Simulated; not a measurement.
# Tb2Cl2O4H4, a composed functional: a self-consistent calculation at fixed positions

Program: an electronic-structure code (development build), plane waves with its own PAW datasets. The cell is strained, with displaced atoms. It was generated, and needn't be a real material.

## Input

Lengths are in Å, energies in eV and positions fractional. Keys for the starting density, mixing and convergence are left out.

```yaml
crystal:
  lattice:
    - [6.238145, -0.000615, -0.000135]
    - [-0.000371, 3.760125, -0.000646]
    - [-2.340442, -0.000858, 6.335872]
  atoms:
    - { symbol: Tb, position: [0.285266, 0.257543, 0.121172] }
    - { symbol: Tb, position: [0.705429, 0.768726, 0.875836] }
    - { symbol: Cl, position: [0.246184, 0.722077, 0.439534] }
    - { symbol: Cl, position: [0.77195, 0.223256, 0.564034] }
    - { symbol: O, position: [0.113833, 0.75372, 0.914931] }
    - { symbol: O, position: [0.896479, 0.250303, 0.088099] }
    - { symbol: H, position: [0.118514, 0.735079, 0.78524] }
    - { symbol: H, position: [0.877219, 0.228992, 0.216565] }
    - { symbol: O, position: [0.562201, 0.764617, 0.168729] }
    - { symbol: O, position: [0.424888, 0.241605, 0.818052] }
    - { symbol: H, position: [0.685763, 0.737726, 0.296521] }
    - { symbol: H, position: [0.312913, 0.250976, 0.699203] }
kpoints:
  mp_grid: { grid: [3, 5, 3], shift: [0.0, 0.0, 0.0] }
magnetization:
  spin_polarized: false
scf:
  occupations: { method: tetrahedron }
  lower_state_search: "off"
hamiltonian:
  pseudopotentials: { kind: paw }
  xc: { exchange: { rpw86: 0.24, pbe: 0.76 }, correlation: lyp }
basis:
  ecutwfc: 420
```

## Result

- Free energy: -24415.1382 eV per cell, -2034.5949 eV per atom (its zero depends on the PAW datasets)
- Valence electrons: 80
- k-points at the start of the run: 23
- Spin: not polarised

Electrons near each atom are the smooth valence density's integral over a sphere (radii in Å: Tb 1.40, Cl 1.28, O 0.95, H 0.66). The spheres may overlap, only waves up to 11 Å⁻¹ are summed, and the values aren't ionic charges.

| Atom | Electrons |
|---|---|
| Tb 1 | 16.69 |
| Tb 2 | 16.66 |
| Cl 3 | 6.24 |
| Cl 4 | 6.23 |
| O 5 | 5.96 |
| O 6 | 5.93 |
| H 7 | 1.28 |
| H 8 | 1.19 |
| O 9 | 5.87 |
| O 10 | 5.95 |
| H 11 | 1.12 |
| H 12 | 1.38 |

Long-wave Fourier components of the smooth valence density, as its integral over the cell times exp(-iG·r), in electrons:

| h k l | d, Å | Re | Im |
|---|---|---|---|
| 0 0 1 | 6.336 | 27.1 | 0.47 |
| 1 0 0 | 5.852 | -7.99 | -0.99 |
| 1 0 -1 | 5.313 | 12.0 | 0.06 |
| 0 1 0 | 3.760 | 1.74 | -0.10 |
| 1 0 1 | 3.706 | -14.9 | -1.03 |
| 1 0 -2 | 3.307 | 18.4 | 0.32 |
| 0 1 -1 | 3.234 | 11.4 | -1.58 |
| 0 1 1 | 3.233 | -9.33 | 1.93 |
| 0 0 2 | 3.168 | 3.13 | -0.65 |
| 1 -1 0 | 3.164 | 13.2 | 4.61 |
| 1 1 0 | 3.163 | -14.6 | 1.83 |
| 2 0 -1 | 3.096 | -9.71 | -1.35 |
| 1 1 -1 | 3.069 | -11.3 | 0.08 |
| 1 -1 -1 | 3.069 | 11.0 | 0.65 |

This state isn't known to be the ground state.
